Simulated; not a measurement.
# Ni2NdSi2, RPBE: a self-consistent calculation at fixed positions

Program: an electronic-structure code (development build), plane waves with its own PAW datasets. The cell is a slab in vacuum. It was generated, and needn't be a real material.

## Input

Lengths are in Å, energies in eV and positions fractional. Keys for the starting density, mixing and convergence are left out.

```yaml
crystal:
  lattice:
    - [3.888127, 0.0, 0.0]
    - [-0.053856, -4.15325, 0.0]
    - [0.0, 0.0, 20.55544329]
  atoms:
    - { symbol: Ni, position: [0.142441, 0.358691, 0.57991038] }
    - { symbol: Ni, position: [0.675679, 0.869866, 0.58648423] }
    - { symbol: Nd, position: [0.128305, 0.931002, 0.44945963] }
    - { symbol: Si, position: [0.645748, 0.25734, 0.5235216] }
    - { symbol: Si, position: [0.712867, 0.314451, 0.41351577] }
kpoints:
  mp_grid: { grid: [5, 4, 1], shift: [0.5, 0.0, 0.0] }
magnetization:
  spin_polarized: false
scf:
  occupations: { method: fermi_dirac }
  lower_state_search: "off"
hamiltonian:
  pseudopotentials: { kind: paw }
  xc: rpbe
efield:
  axis: 3
  dipole_correction: true
basis:
  ecutwfc: 420
```

## Result

- Free energy: -20304.8857 eV per cell, -4060.9771 eV per atom (its zero depends on the PAW datasets)
- Energy extrapolated to zero smearing: -20304.5799 eV per cell
- Valence electrons: 58
- k-points at the start of the run: 11
- Spin: not polarised

Electrons near each atom are the smooth valence density's integral over a sphere (radii in Å: Ni 1.38, Nd 1.40, Si 1.40). The spheres may overlap, only waves up to 11 Å⁻¹ are summed, and the values aren't ionic charges.

| Atom | Electrons |
|---|---|
| Ni 1 | 17.43 |
| Ni 2 | 17.41 |
| Nd 3 | 11.73 |
| Si 4 | 3.94 |
| Si 5 | 3.55 |

Long-wave Fourier components of the smooth valence density, as its integral over the cell times exp(-iG·r), in electrons:

| h k l | d, Å | Re | Im |
|---|---|---|---|
| 0 0 1 | 20.555 | -51.2 | 12.1 |
| 0 0 2 | 10.278 | 33.1 | -20.4 |
| 0 0 3 | 6.852 | -9.70 | 22.4 |
| 0 0 4 | 5.139 | -12.1 | -17.4 |
| 0 1 0 | 4.153 | 8.20 | -1.13 |
| 0 0 5 | 4.111 | 26.9 | 6.97 |
| 0 1 1 | 4.071 | -7.10 | -0.23 |
| 0 1 -1 | 4.071 | -7.89 | 2.38 |
| 1 0 0 | 3.888 | 7.01 | -1.06 |
| 0 1 2 | 3.851 | 4.39 | 1.83 |
| 0 1 -2 | 3.851 | 6.77 | -3.73 |
| 1 0 1 | 3.820 | -8.97 | 0.82 |
| 1 0 -1 | 3.820 | -4.15 | 2.25 |
| 1 0 2 | 3.636 | 9.48 | -1.32 |

This state isn't known to be the ground state.
